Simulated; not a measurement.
# Cd2In4S8, r2SCAN: a self-consistent calculation at fixed positions

Program: an electronic-structure code (development build), plane waves with its own PAW datasets. The cell is a slab in vacuum. It was generated, and needn't be a real material.

## Input

Lengths are in Å, energies in eV and positions fractional. Keys for the starting density, mixing and convergence are left out.

```yaml
crystal:
  lattice:
    - [7.768886, 0.0, 0.0]
    - [3.735874, -6.510684, 0.0]
    - [0.0, 0.0, 21.87131904]
  atoms:
    - { symbol: Cd, position: [0.163522, 0.151973, 0.49600422] }
    - { symbol: Cd, position: [0.495303, 0.484458, 0.56427669] }
    - { symbol: In, position: [0.66434, 0.655705, 0.38863683] }
    - { symbol: In, position: [0.827485, 0.823809, 0.52731731] }
    - { symbol: In, position: [0.160536, 0.661208, 0.39001282] }
    - { symbol: In, position: [0.658412, 0.162389, 0.39269141] }
    - { symbol: S, position: [0.687111, 0.657551, 0.60560302] }
    - { symbol: S, position: [0.172549, 0.155472, 0.61136318] }
    - { symbol: S, position: [0.140192, 0.671148, 0.60548542] }
    - { symbol: S, position: [0.983285, 0.511468, 0.45842612] }
    - { symbol: S, position: [0.493255, 0.49817, 0.44877018] }
    - { symbol: S, position: [0.972496, 0.983529, 0.46070471] }
    - { symbol: S, position: [0.676337, 0.120885, 0.60594758] }
    - { symbol: S, position: [0.525527, 0.977226, 0.45772576] }
kpoints:
  mp_grid: { grid: [3, 3, 1], shift: [0.5, 0.5, 0.0] }
magnetization:
  spin_polarized: false
scf:
  occupations: { method: fermi_dirac }
  lower_state_search: "off"
hamiltonian:
  pseudopotentials: { kind: paw }
  xc: r2scan
efield:
  axis: 3
  dipole_correction: true
basis:
  ecutwfc: 500
```

## Result

- Free energy: -46229.3976 eV per cell, -3302.0998 eV per atom (its zero depends on the PAW datasets)
- Energy extrapolated to zero smearing: -46229.1255 eV per cell
- Valence electrons: 140
- k-points at the start of the run: 5
- Spin: not polarised

Electrons near each atom are the smooth valence density's integral over a sphere (radii in Å: Cd 1.40, In 1.40, S 1.32). The spheres may overlap, only waves up to 11 Å⁻¹ are summed, and the values aren't ionic charges.

| Atom | Electrons |
|---|---|
| Cd 1 | 18.75 |
| Cd 2 | 18.71 |
| In 3 | 11.38 |
| In 4 | 11.46 |
| In 5 | 11.36 |
| In 6 | 11.41 |
| S 7 | 5.01 |
| S 8 | 4.86 |
| S 9 | 5.00 |
| S 10 | 5.39 |
| S 11 | 5.41 |
| S 12 | 5.42 |
| S 13 | 5.04 |
| S 14 | 5.40 |

Long-wave Fourier components of the smooth valence density, as its integral over the cell times exp(-iG·r), in electrons:

| h k l | d, Å | Re | Im |
|---|---|---|---|
| 0 0 1 | 21.871 | -122 | -6.47 |
| 0 0 2 | 10.936 | 75.4 | 8.78 |
| 0 0 3 | 7.290 | -23.5 | -5.43 |
| 1 0 0 | 6.738 | -7.99 | 6.48 |
| 1 1 0 | 6.604 | 7.05 | 7.50 |
| 0 1 0 | 6.511 | -7.64 | 5.45 |
| 1 0 1 | 6.440 | 9.77 | -5.35 |
| 1 0 -1 | 6.440 | 1.22 | -2.51 |
| 1 1 1 | 6.322 | -1.69 | -3.05 |
| 1 1 -1 | 6.322 | -8.35 | -6.44 |
| 0 1 1 | 6.240 | 9.52 | -3.88 |
| 0 1 -1 | 6.240 | 0.33 | -1.85 |
| 1 0 2 | 5.737 | -4.57 | 1.55 |
| 1 0 -2 | 5.737 | 6.73 | -6.37 |

This state isn't known to be the ground state.
